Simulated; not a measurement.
# C15, PBE: a self-consistent calculation at fixed positions

Program: an electronic-structure code (development build), plane waves with its own PAW datasets. The cell is a crystal's, with a point defect. It was generated, and needn't be a real material.

## Input

Lengths are in Å, energies in eV and positions fractional. Keys for the starting density, mixing and convergence are left out.

```yaml
crystal:
  lattice:
    - [0.0, 3.61474566, 3.61474566]
    - [3.61474566, 0.0, 3.61474566]
    - [3.61474566, 3.61474566, 0.0]
  atoms:
    - { symbol: C, position: [0.0, 0.0, 0.5] }
    - { symbol: C, position: [0.0, 0.5, 0.0] }
    - { symbol: C, position: [0.0, 0.5, 0.5] }
    - { symbol: C, position: [0.5, 0.0, 0.0] }
    - { symbol: C, position: [0.5, 0.0, 0.5] }
    - { symbol: C, position: [0.5, 0.5, 0.0] }
    - { symbol: C, position: [0.5, 0.5, 0.5] }
    - { symbol: C, position: [0.123646714, 0.123646714, 0.123646714], spin: 0.25 }
    - { symbol: C, position: [0.123646714, 0.123646714, 0.629059857], spin: 0.25 }
    - { symbol: C, position: [0.123646714, 0.629059857, 0.123646714], spin: 0.25 }
    - { symbol: C, position: [0.125, 0.625, 0.625] }
    - { symbol: C, position: [0.629059857, 0.123646714, 0.123646714], spin: 0.25 }
    - { symbol: C, position: [0.625, 0.125, 0.625] }
    - { symbol: C, position: [0.625, 0.625, 0.125] }
    - { symbol: C, position: [0.625, 0.625, 0.625] }
kpoints:
  mp_grid: { grid: [4, 4, 4], shift: [0.0, 0.0, 0.0] }
magnetization:
  spin_polarized: true
scf:
  occupations: { method: fermi_dirac, width: 0.0401 }
hamiltonian:
  pseudopotentials: { kind: paw }
  xc: pbe
basis:
  ecutwfc: 420
total_charge: -3
```

## Result

- Free energy: -3714.7140 eV per cell, -247.6476 eV per atom (its zero depends on the PAW datasets)
- Energy extrapolated to zero smearing: -3714.7082 eV per cell
- Valence electrons: 63
- k-points at the start of the run: 8
- Spin: collinear, with every site's spin moment under 0.01 μB

Electrons near each atom are the smooth valence density's integral over a sphere (radii in Å: C 1.06). The spheres may overlap, only waves up to 11 Å⁻¹ are summed, and the values aren't ionic charges.

| Atom | Electrons |
|---|---|
| C 1 | 4.69 |
| C 2 | 4.69 |
| C 3 | 4.69 |
| C 4 | 4.69 |
| C 5 | 4.69 |
| C 6 | 4.69 |
| C 7 | 4.70 |
| C 8 | 4.48 |
| C 9 | 4.48 |
| C 10 | 4.48 |
| C 11 | 4.70 |
| C 12 | 4.48 |
| C 13 | 4.70 |
| C 14 | 4.70 |
| C 15 | 4.70 |

Long-wave Fourier components of the smooth valence density, as its integral over the cell times exp(-iG·r), in electrons:

| h k l | d, Å | Re | Im |
|---|---|---|---|
| 0 0 1 | 4.174 | -2.38 | -0.05 |
| 0 1 0 | 4.174 | -2.38 | -0.05 |
| 1 0 0 | 4.174 | -2.38 | -0.05 |
| 1 1 1 | 4.174 | -2.38 | 0.05 |
| 0 1 1 | 3.615 | -2.31 | 0.00 |
| 1 0 1 | 3.615 | -2.31 | 0.00 |
| 1 1 0 | 3.615 | -2.31 | 0.00 |
| 0 1 -1 | 2.556 | -1.71 | 0.00 |
| 1 0 -1 | 2.556 | -1.71 | 0.00 |
| 1 1 2 | 2.556 | -1.71 | 0.00 |
| 1 -1 0 | 2.556 | -1.71 | 0.00 |
| 1 2 1 | 2.556 | -1.71 | 0.00 |
| 2 1 1 | 2.556 | -1.71 | 0.00 |
| 0 1 2 | 2.180 | -1.45 | 0.05 |

This state isn't known to be the ground state.
